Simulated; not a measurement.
# Mn3Rh, PBE: a self-consistent calculation at fixed positions

Program: an electronic-structure code (development build), plane waves with its own PAW datasets. The cell matches entry 1523211 of the Crystallography Open Database, at 1.047 times its volume per atom.

## Input

Lengths are in Å, energies in eV and positions fractional. Keys for the starting density, mixing and convergence are left out.

```yaml
crystal:
  lattice:
    - [3.872622, 0.0, 0.0]
    - [0.0, 3.872622, 0.0]
    - [0.0, 0.0, 3.872622]
  atoms:
    - { symbol: Mn, position: [0.0, 0.5, 0.5] }
    - { symbol: Mn, position: [0.5, 0.0, 0.5] }
    - { symbol: Mn, position: [0.5, 0.5, 0.0] }
    - { symbol: Rh, position: [0.0, 0.0, 0.0] }
kpoints:
  mp_grid: { grid: [5, 5, 5], shift: [0.0, 0.0, 0.0] }
magnetization:
  spin_polarized: false
scf:
  occupations: { method: fermi_dirac }
  lower_state_search: "off"
hamiltonian:
  pseudopotentials: { kind: paw }
  xc: pbe
basis:
  ecutwfc: 420
```

## Result

- Free energy: -18097.6667 eV per cell, -4524.4167 eV per atom (its zero depends on the PAW datasets)
- Energy extrapolated to zero smearing: -18097.5345 eV per cell
- Valence electrons: 62
- k-points at the start of the run: 10
- Spin: not polarised

Electrons near each atom are the smooth valence density's integral over a sphere (radii in Å: Mn 1.40, Rh 1.40). The spheres may overlap, only waves up to 11 Å⁻¹ are summed, and the values aren't ionic charges.

| Atom | Electrons |
|---|---|
| Mn 1 | 14.40 |
| Mn 2 | 14.40 |
| Mn 3 | 14.40 |
| Rh 4 | 16.20 |

Long-wave Fourier components of the smooth valence density, as its integral over the cell times exp(-iG·r), in electrons:

| h k l | d, Å | Re | Im |
|---|---|---|---|
| 0 0 1 | 3.873 | 0.86 | 0.00 |
| 0 1 0 | 3.873 | 0.86 | 0.00 |
| 1 0 0 | 3.873 | 0.86 | 0.00 |
| 0 1 1 | 2.738 | 0.07 | 0.00 |
| 0 1 -1 | 2.738 | 0.07 | 0.00 |
| 1 0 1 | 2.738 | 0.07 | 0.00 |
| 1 0 -1 | 2.738 | 0.07 | 0.00 |
| 1 1 0 | 2.738 | 0.07 | 0.00 |
| 1 -1 0 | 2.738 | 0.07 | 0.00 |
| 1 1 1 | 2.236 | 32.5 | 0.00 |
| 1 1 -1 | 2.236 | 32.5 | 0.00 |
| 1 -1 1 | 2.236 | 32.5 | 0.00 |
| 1 -1 -1 | 2.236 | 32.5 | 0.00 |
| 0 0 2 | 1.936 | 27.8 | 0.00 |

This state isn't known to be the ground state.
